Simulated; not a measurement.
# O8W2K4, a composed functional: a self-consistent calculation at fixed positions

Program: an electronic-structure code (development build), plane waves with its own PAW datasets. The cell matches entry 2107025 of the Crystallography Open Database, at 1.016 times its volume per atom.

## Input

Lengths are in Å, energies in eV and positions fractional. Keys for the starting density, mixing and convergence are left out.

```yaml
crystal:
  lattice:
    - [6.22752275, 3.06852513, 0.0]
    - [6.22752275, -3.06852513, 0.0]
    - [3.3267135, 0.0, -6.8328842]
  atoms:
    - { symbol: O, position: [0.336, 0.336, 0.623] }
    - { symbol: O, position: [0.664, 0.664, 0.377] }
    - { symbol: W, position: [0.1755, 0.1755, 0.7725] }
    - { symbol: W, position: [0.8245, 0.8245, 0.2275] }
    - { symbol: O, position: [0.084, 0.084, 0.649] }
    - { symbol: O, position: [0.916, 0.916, 0.351] }
    - { symbol: O, position: [0.38, 0.902, 0.926] }
    - { symbol: O, position: [0.098, 0.62, 0.074] }
    - { symbol: O, position: [0.62, 0.098, 0.074] }
    - { symbol: O, position: [0.902, 0.38, 0.926] }
    - { symbol: K, position: [0.846, 0.846, 0.741] }
    - { symbol: K, position: [0.154, 0.154, 0.259] }
    - { symbol: K, position: [0.51, 0.51, 0.765] }
    - { symbol: K, position: [0.49, 0.49, 0.235] }
kpoints:
  mp_grid: { grid: [4, 4, 3], shift: [0.0, 0.0, 0.0] }
magnetization:
  spin_polarized: false
scf:
  occupations: { method: fermi_dirac, width: 0.0107 }
  lower_state_search: "off"
hamiltonian:
  pseudopotentials: { kind: paw }
  xc: { exchange: { pbe: 0.79, slater: 0.21 }, correlation: pbe }
basis:
  ecutwfc: 420
```

## Result

- Free energy: -31241.7581 eV per cell, -2231.5542 eV per atom (its zero depends on the PAW datasets)
- Energy extrapolated to zero smearing: -31241.7581 eV per cell
- Valence electrons: 112
- k-points at the start of the run: 17
- Spin: not polarised

Electrons near each atom are the smooth valence density's integral over a sphere (radii in Å: O 0.95, W 1.40, K 1.40). The spheres may overlap, only waves up to 11 Å⁻¹ are summed, and the values aren't ionic charges.

| Atom | Electrons |
|---|---|
| O 1 | 5.69 |
| O 2 | 5.69 |
| W 3 | 13.98 |
| W 4 | 13.98 |
| O 5 | 5.75 |
| O 6 | 5.75 |
| O 7 | 5.70 |
| O 8 | 5.70 |
| O 9 | 5.70 |
| O 10 | 5.70 |
| K 11 | 7.84 |
| K 12 | 7.84 |
| K 13 | 7.84 |
| K 14 | 7.84 |

Long-wave Fourier components of the smooth valence density, as its integral over the cell times exp(-iG·r), in electrons:

| h k l | d, Å | Re | Im |
|---|---|---|---|
| 0 0 1 | 6.833 | 9.56 | 0.00 |
| 1 1 1 | 5.732 | 13.1 | 0.00 |
| 1 1 0 | 5.599 | -8.06 | 0.00 |
| 0 1 0 | 5.382 | 8.49 | 0.00 |
| 1 0 0 | 5.382 | 8.49 | 0.00 |
| 0 1 1 | 4.740 | 16.3 | 0.00 |
| 1 0 1 | 4.740 | 16.3 | 0.00 |
| 0 1 -1 | 3.852 | -16.9 | 0.00 |
| 1 0 -1 | 3.852 | -16.9 | 0.00 |
| 1 1 2 | 3.732 | 20.5 | 0.00 |
| 1 1 -1 | 3.623 | -17.0 | 0.00 |
| 1 2 1 | 3.422 | -9.63 | 0.00 |
| 2 1 1 | 3.422 | -9.63 | 0.00 |
| 0 0 2 | 3.416 | -28.8 | 0.00 |

This state isn't known to be the ground state.
